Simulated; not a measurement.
# S8Cu4Cd2Ge2, a composed functional: a self-consistent calculation at fixed positions

Program: an electronic-structure code (development build), plane waves with its own PAW datasets. The cell is a slab in vacuum. It was generated, and needn't be a real material.

## Input

Lengths are in Å, energies in eV and positions fractional. Keys for the starting density, mixing and convergence are left out.

```yaml
crystal:
  lattice:
    - [6.707032, 0.0, 0.0]
    - [-0.000868, 6.444825, 0.0]
    - [0.0, 0.0, 23.17845698]
  atoms:
    - { symbol: S, position: [0.361342, 0.372727, 0.37144835] }
    - { symbol: S, position: [0.680594, 0.845628, 0.38790607] }
    - { symbol: S, position: [0.323078, 0.362838, 0.56763775] }
    - { symbol: S, position: [0.670956, 0.863107, 0.54988769] }
    - { symbol: S, position: [0.189509, 0.838634, 0.6279715] }
    - { symbol: S, position: [0.832279, 0.360376, 0.46764233] }
    - { symbol: Cu, position: [0.340056, 0.012846, 0.38209427] }
    - { symbol: Cu, position: [0.681333, 0.500913, 0.36671984] }
    - { symbol: Cu, position: [0.325025, 0.010664, 0.54348034] }
    - { symbol: Cu, position: [0.670416, 0.519504, 0.54889828] }
    - { symbol: S, position: [0.870539, 0.382401, 0.63148396] }
    - { symbol: S, position: [0.16559, 0.870527, 0.46329961] }
    - { symbol: Cd, position: [0.863072, 0.978017, 0.62521449] }
    - { symbol: Cd, position: [0.15583, 0.502711, 0.46348957] }
    - { symbol: Ge, position: [0.199149, 0.479621, 0.63328016] }
    - { symbol: Ge, position: [0.82834, 0.006416, 0.46315072] }
kpoints:
  mp_grid: { grid: [3, 3, 1], shift: [0.0, 0.5, 0.0] }
magnetization:
  spin_polarized: false
scf:
  occupations: { method: fermi_dirac }
  lower_state_search: "off"
hamiltonian:
  pseudopotentials: { kind: paw }
  xc: { exchange: r2scan, correlation: pbe }
efield:
  axis: 3
  dipole_correction: true
  amplitude: -0.076
basis:
  ecutwfc: 500
```

## Result

- Free energy: -58910.7321 eV per cell, -3681.9208 eV per atom (its zero depends on the PAW datasets)
- Energy extrapolated to zero smearing: -58910.6233 eV per cell
- Valence electrons: 192
- k-points at the start of the run: 5
- Spin: not polarised

Electrons near each atom are the smooth valence density's integral over a sphere (radii in Å: S 1.32, Cu 1.40, Cd 1.40, Ge 1.40). The spheres may overlap, only waves up to 11 Å⁻¹ are summed, and the values aren't ionic charges.

| Atom | Electrons |
|---|---|
| S 1 | 5.27 |
| S 2 | 5.35 |
| S 3 | 5.78 |
| S 4 | 5.52 |
| S 5 | 5.41 |
| S 6 | 5.42 |
| Cu 7 | 18.24 |
| Cu 8 | 18.27 |
| Cu 9 | 18.46 |
| Cu 10 | 18.44 |
| S 11 | 5.32 |
| S 12 | 5.44 |
| Cd 13 | 18.82 |
| Cd 14 | 18.77 |
| Ge 15 | 13.49 |
| Ge 16 | 12.90 |

Long-wave Fourier components of the smooth valence density, as its integral over the cell times exp(-iG·r), in electrons:

| h k l | d, Å | Re | Im |
|---|---|---|---|
| 0 0 1 | 23.178 | -158 | 2.91 |
| 0 0 2 | 11.589 | 77.4 | -4.44 |
| 0 0 3 | 7.726 | 3.56 | 4.92 |
| 1 0 0 | 6.707 | -1.44 | -1.86 |
| 0 1 0 | 6.445 | -1.71 | 1.45 |
| 1 0 1 | 6.443 | 2.00 | 22.5 |
| 1 0 -1 | 6.443 | 0.06 | -17.1 |
| 0 1 1 | 6.209 | -1.61 | 2.93 |
| 0 1 -1 | 6.209 | 2.22 | -6.19 |
| 1 0 2 | 5.805 | 1.30 | -25.9 |
| 1 0 -2 | 5.805 | -0.50 | 17.1 |
| 0 0 4 | 5.795 | -44.0 | -5.82 |
| 0 1 2 | 5.633 | 4.53 | -3.70 |
| 0 1 -2 | 5.633 | -0.69 | 7.41 |

This state isn't known to be the ground state.
